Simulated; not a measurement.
# ZnPtC6N6, a composed functional: a self-consistent calculation at fixed positions

Program: an electronic-structure code (development build), plane waves with its own PAW datasets. The cell is strained, with displaced atoms. It was generated, and needn't be a real material.

## Input

Lengths are in Å, energies in eV and positions fractional. Keys for the starting density, mixing and convergence are left out.

```yaml
crystal:
  lattice:
    - [0.06590644, 5.3121651, 5.26343712]
    - [5.22259638, 0.00858508, 5.32075848]
    - [5.17563076, 5.32252084, 0.05555071]
  atoms:
    - { symbol: Zn, position: [0.50859651, 0.49595011, 0.4951535] }
    - { symbol: Pt, position: [0.00568884, 0.99926929, 0.99410315] }
    - { symbol: C, position: [0.18316139, 0.19089661, 0.81505108] }
    - { symbol: C, position: [0.80572556, 0.79993672, 0.19571524] }
    - { symbol: C, position: [0.80057892, 0.19964677, 0.18988681] }
    - { symbol: C, position: [0.19092343, 0.80015816, 0.80757531] }
    - { symbol: C, position: [0.19294893, 0.81171053, 0.19197253] }
    - { symbol: C, position: [0.80652267, 0.19308651, 0.80446828] }
    - { symbol: "N", position: [0.31005927, 0.2796231, 0.70565687] }
    - { symbol: "N", position: [0.69848241, 0.69458297, 0.30731514] }
    - { symbol: "N", position: [0.70147385, 0.2948085, 0.30551674] }
    - { symbol: "N", position: [0.28551975, 0.70796218, 0.71034376] }
    - { symbol: "N", position: [0.29338783, 0.71019512, 0.29102433] }
    - { symbol: "N", position: [0.70485725, 0.2926769, 0.69649358] }
kpoints:
  mp_grid: { grid: [3, 3, 3], shift: [0.0, 0.5, 0.5] }
magnetization:
  spin_polarized: false
scf:
  occupations: { method: fermi_dirac }
  lower_state_search: "off"
hamiltonian:
  pseudopotentials: { kind: paw }
  xc: { exchange: { rpw86: 0.76, rpbe: 0.24 }, correlation: pbesol }
basis:
  ecutwfc: 420
```

## Result

- Free energy: -19804.3794 eV per cell, -1414.5985 eV per atom (its zero depends on the PAW datasets)
- Energy extrapolated to zero smearing: -19804.3794 eV per cell
- Valence electrons: 84
- k-points at the start of the run: 14
- Spin: not polarised

Electrons near each atom are the smooth valence density's integral over a sphere (radii in Å: Zn 1.40, Pt 1.40, C 1.06, N 1.02). The spheres may overlap, only waves up to 11 Å⁻¹ are summed, and the values aren't ionic charges.

| Atom | Electrons |
|---|---|
| Zn 1 | 11.47 |
| Pt 2 | 17.68 |
| C 3 | 4.82 |
| C 4 | 4.79 |
| C 5 | 4.94 |
| C 6 | 5.50 |
| C 7 | 5.08 |
| C 8 | 4.83 |
| N 9 | 5.36 |
| N 10 | 5.44 |
| N 11 | 5.52 |
| N 12 | 5.83 |
| N 13 | 5.58 |
| N 14 | 5.44 |

Long-wave Fourier components of the smooth valence density, as its integral over the cell times exp(-iG·r), in electrons:

| h k l | d, Å | Re | Im |
|---|---|---|---|
| 1 1 1 | 6.109 | 3.46 | 0.14 |
| 0 1 0 | 6.096 | 4.56 | -0.29 |
| 0 0 1 | 6.022 | 3.91 | 0.39 |
| 1 0 0 | 6.006 | 4.04 | 0.09 |
| 1 0 1 | 5.313 | 43.7 | -1.07 |
| 1 1 0 | 5.263 | 43.9 | -1.10 |
| 0 1 1 | 5.165 | 43.2 | 2.15 |
| 0 1 -1 | 3.740 | 14.0 | -0.80 |
| 2 1 1 | 3.739 | 14.3 | -0.78 |
| 1 2 1 | 3.727 | 13.5 | -0.35 |
| 1 1 2 | 3.710 | 13.9 | 0.35 |
| 1 -1 0 | 3.697 | 13.1 | -2.65 |
| 1 0 -1 | 3.647 | 14.1 | -3.01 |
| 2 1 2 | 3.202 | 2.78 | 1.13 |

This state isn't known to be the ground state.
